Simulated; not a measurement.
# TmSi2Ru2, PBE: a self-consistent calculation at fixed positions

Program: an electronic-structure code (development build), plane waves with its own PAW datasets. The cell is a known structure type with other elements put in, then strained and with its atoms displaced. It was generated, and needn't be a real material.

## Input

Lengths are in Å, energies in eV and positions fractional. Keys for the starting density, mixing and convergence are left out.

```yaml
crystal:
  lattice:
    - [-0.013924, 4.164219, -0.004889]
    - [4.145222, -0.013924, -0.022262]
    - [2.091428, 2.080809, -4.83404]
  atoms:
    - { symbol: Tm, position: [0.986893, 0.994021, 0.987581] }
    - { symbol: Si, position: [0.394384, 0.379932, 0.240655] }
    - { symbol: Si, position: [0.627169, 0.6399, 0.742076] }
    - { symbol: Ru, position: [0.740781, 0.217232, 0.543151] }
    - { symbol: Ru, position: [0.268506, 0.760061, 0.496367] }
kpoints:
  mp_grid: { grid: [5, 5, 4], shift: [0.0, 0.5, 0.5] }
magnetization:
  spin_polarized: false
scf:
  occupations: { method: fermi_dirac }
  lower_state_search: "off"
hamiltonian:
  pseudopotentials: { kind: paw }
  xc: pbe
basis:
  ecutwfc: 420
```

## Result

- Free energy: -25943.8224 eV per cell, -5188.7645 eV per atom (its zero depends on the PAW datasets)
- Energy extrapolated to zero smearing: -25943.5947 eV per cell
- Valence electrons: 63
- k-points at the start of the run: 50
- Spin: not polarised

Electrons near each atom are the smooth valence density's integral over a sphere (radii in Å: Tm 1.40, Si 1.40, Ru 1.40). The spheres may overlap, only waves up to 11 Å⁻¹ are summed, and the values aren't ionic charges.

| Atom | Electrons |
|---|---|
| Tm 1 | 20.88 |
| Si 2 | 3.76 |
| Si 3 | 4.25 |
| Ru 4 | 15.45 |
| Ru 5 | 15.42 |

Long-wave Fourier components of the smooth valence density, as the integral over the cell of the density times exp(-iG·r), in electrons:

| h k l | d, Å | Re | Im |
|---|---|---|---|
| 0 0 1 | 4.820 | -6.36 | 4.75 |
| 1 0 1 | 3.826 | 13.7 | 3.10 |
| 0 1 1 | 3.823 | 15.3 | 2.06 |
| 1 0 0 | 3.819 | 12.9 | 1.74 |
| 0 1 0 | 3.793 | 18.4 | 1.06 |
| 1 -1 0 | 2.948 | -1.28 | 2.63 |
| 1 1 1 | 2.928 | -1.55 | 4.46 |
| 0 1 2 | 2.553 | 12.2 | 3.20 |
| 1 0 2 | 2.547 | 17.9 | 2.46 |
| 1 0 -1 | 2.541 | 18.7 | 0.33 |
| 0 1 -1 | 2.527 | 10.5 | -1.54 |
| 1 -1 -1 | 2.521 | 30.2 | -0.12 |
| 1 1 2 | 2.513 | 29.1 | 0.56 |
| 1 -1 1 | 2.508 | 29.0 | -1.79 |

This state isn't known to be the ground state. Spin polarisation was switched off, and a magnetic state may lie much lower.
